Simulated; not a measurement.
# LuBi2O4Br, a composed functional: a self-consistent calculation at fixed positions

Program: an electronic-structure code (development build), plane waves with its own PAW datasets. The cell is strained, with displaced atoms. It was generated, and needn't be a real material.

## Input

Lengths are in Å, energies in eV and positions fractional. Keys for the starting density, mixing and convergence are left out.

```yaml
crystal:
  lattice:
    - [3.923553, 0.012571, 0.028765]
    - [0.012571, 3.908816, 0.049871]
    - [0.068303, 0.118418, 9.268804]
  atoms:
    - { symbol: Lu, position: [0.984397, 0.033772, 0.995988] }
    - { symbol: Bi, position: [0.471853, 0.479206, 0.735114] }
    - { symbol: Bi, position: [0.459363, 0.517972, 0.272871] }
    - { symbol: O, position: [0.523198, 0.994231, 0.857614] }
    - { symbol: O, position: [0.026077, 0.526022, 0.839706] }
    - { symbol: O, position: [0.538905, 0.001169, 0.14738] }
    - { symbol: O, position: [0.99372, 0.477411, 0.139429] }
    - { symbol: Br, position: [0.967006, 0.995402, 0.487782] }
kpoints:
  mp_grid: { grid: [5, 5, 2], shift: [0.0, 0.5, 0.0] }
magnetization:
  spin_polarized: false
scf:
  occupations: { method: fermi_dirac, width: 0.0204 }
  lower_state_search: "off"
hamiltonian:
  pseudopotentials: { kind: paw }
  xc: { exchange: r2scan, correlation: pbe }
basis:
  ecutwfc: 500
```

## Result

- Free energy: -44633.2037 eV per cell, -5579.1505 eV per atom (its zero depends on the PAW datasets)
- Energy extrapolated to zero smearing: -44633.2037 eV per cell
- Valence electrons: 86
- k-points at the start of the run: 26
- Spin: not polarised

Electrons near each atom are the smooth valence density's integral over a sphere (radii in Å: Lu 1.40, Bi 1.40, O 0.95, Br 1.40). The spheres may overlap, only waves up to 11 Å⁻¹ are summed, and the values aren't ionic charges.

| Atom | Electrons |
|---|---|
| Lu 1 | 22.88 |
| Bi 2 | 12.79 |
| Bi 3 | 12.59 |
| O 4 | 5.74 |
| O 5 | 5.79 |
| O 6 | 5.72 |
| O 7 | 5.71 |
| Br 8 | 6.11 |

Long-wave Fourier components of the smooth valence density, as its integral over the cell times exp(-iG·r), in electrons:

| h k l | d, Å | Re | Im |
|---|---|---|---|
| 0 0 1 | 9.266 | 28.1 | 0.50 |
| 0 0 2 | 4.633 | -1.59 | 2.45 |
| 1 0 0 | 3.923 | 4.62 | 0.00 |
| 0 1 0 | 3.908 | 4.04 | -3.90 |
| 0 1 1 | 3.634 | 18.2 | -4.42 |
| 1 0 1 | 3.632 | 17.7 | 2.71 |
| 1 0 -1 | 3.594 | 16.5 | 2.04 |
| 0 1 -1 | 3.568 | 16.3 | -3.67 |
| 0 0 3 | 3.089 | 2.99 | -1.15 |
| 0 1 2 | 3.025 | 33.7 | -2.58 |
| 1 0 2 | 3.016 | 35.8 | 5.33 |
| 1 0 -2 | 2.973 | 32.5 | 5.17 |
| 0 1 -2 | 2.950 | 36.4 | -4.55 |
| 1 1 0 | 2.777 | 15.8 | 4.07 |

This state isn't known to be the ground state.
